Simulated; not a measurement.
# Rb4S6, PBE: a self-consistent calculation at fixed positions

Program: an electronic-structure code (development build), plane waves with its own PAW datasets. The cell is a known structure type with other elements put in, at an estimated volume. It was generated, and needn't be a real material.

## Input

Lengths are in Å, energies in eV and positions fractional. Keys for the starting density, mixing and convergence are left out.

```yaml
crystal:
  lattice:
    - [3.798153, 5.405082, 0.0]
    - [3.798153, -5.405082, 0.0]
    - [0.0, 0.0, -7.849358]
  atoms:
    - { symbol: Rb, position: [0.5735, 0.4265, 0.3256] }
    - { symbol: Rb, position: [0.4265, 0.5735, 0.8256] }
    - { symbol: Rb, position: [0.0987, 0.9013, 0.0452] }
    - { symbol: Rb, position: [0.9013, 0.0987, 0.5452] }
    - { symbol: S, position: [0.7895, 0.2105, 0.0] }
    - { symbol: S, position: [0.2105, 0.7895, 0.5] }
    - { symbol: S, position: [0.0644, 0.397, 0.1651] }
    - { symbol: S, position: [0.9356, 0.603, 0.6651] }
    - { symbol: S, position: [0.603, 0.9356, 0.1651] }
    - { symbol: S, position: [0.397, 0.0644, 0.6651] }
kpoints:
  mp_grid: { grid: [3, 3, 3], shift: [0.0, 0.0, 0.5] }
magnetization:
  spin_polarized: false
scf:
  occupations: { method: fermi_dirac, width: 0.0765 }
  lower_state_search: "off"
hamiltonian:
  pseudopotentials: { kind: paw }
  xc: pbe
basis:
  ecutwfc: 420
```

## Result

- Free energy: -18489.3687 eV per cell, -1848.9369 eV per atom (its zero depends on the PAW datasets)
- Energy extrapolated to zero smearing: -18489.3685 eV per cell
- Valence electrons: 72
- k-points at the start of the run: 8
- Spin: not polarised

Electrons near each atom are the smooth valence density's integral over a sphere (radii in Å: Rb 1.40, S 1.32). The spheres may overlap, only waves up to 11 Å⁻¹ are summed, and the values aren't ionic charges.

| Atom | Electrons |
|---|---|
| Rb 1 | 7.45 |
| Rb 2 | 7.45 |
| Rb 3 | 7.46 |
| Rb 4 | 7.46 |
| S 5 | 5.22 |
| S 6 | 5.22 |
| S 7 | 5.23 |
| S 8 | 5.23 |
| S 9 | 5.23 |
| S 10 | 5.23 |

Long-wave Fourier components of the smooth valence density, as its integral over the cell times exp(-iG·r), in electrons:

| h k l | d, Å | Re | Im |
|---|---|---|---|
| 0 1 0 | 6.215 | 2.60 | 0.00 |
| 1 0 0 | 6.215 | 2.60 | 0.00 |
| 1 -1 0 | 5.405 | -5.13 | 0.00 |
| 0 1 1 | 4.873 | -4.59 | 0.48 |
| 0 1 -1 | 4.873 | 4.59 | 0.48 |
| 1 0 1 | 4.873 | 4.59 | -0.48 |
| 1 0 -1 | 4.873 | -4.59 | -0.48 |
| 1 -1 1 | 4.452 | 0.77 | 4.79 |
| 1 -1 -1 | 4.452 | -0.77 | 4.79 |
| 0 0 2 | 3.925 | 2.89 | -10.2 |
| 1 1 0 | 3.798 | 14.1 | 0.00 |
| 0 1 2 | 3.318 | 12.3 | -11.5 |
| 0 1 -2 | 3.318 | 12.3 | 11.5 |
| 1 0 2 | 3.318 | 12.3 | -11.5 |

This state isn't known to be the ground state.
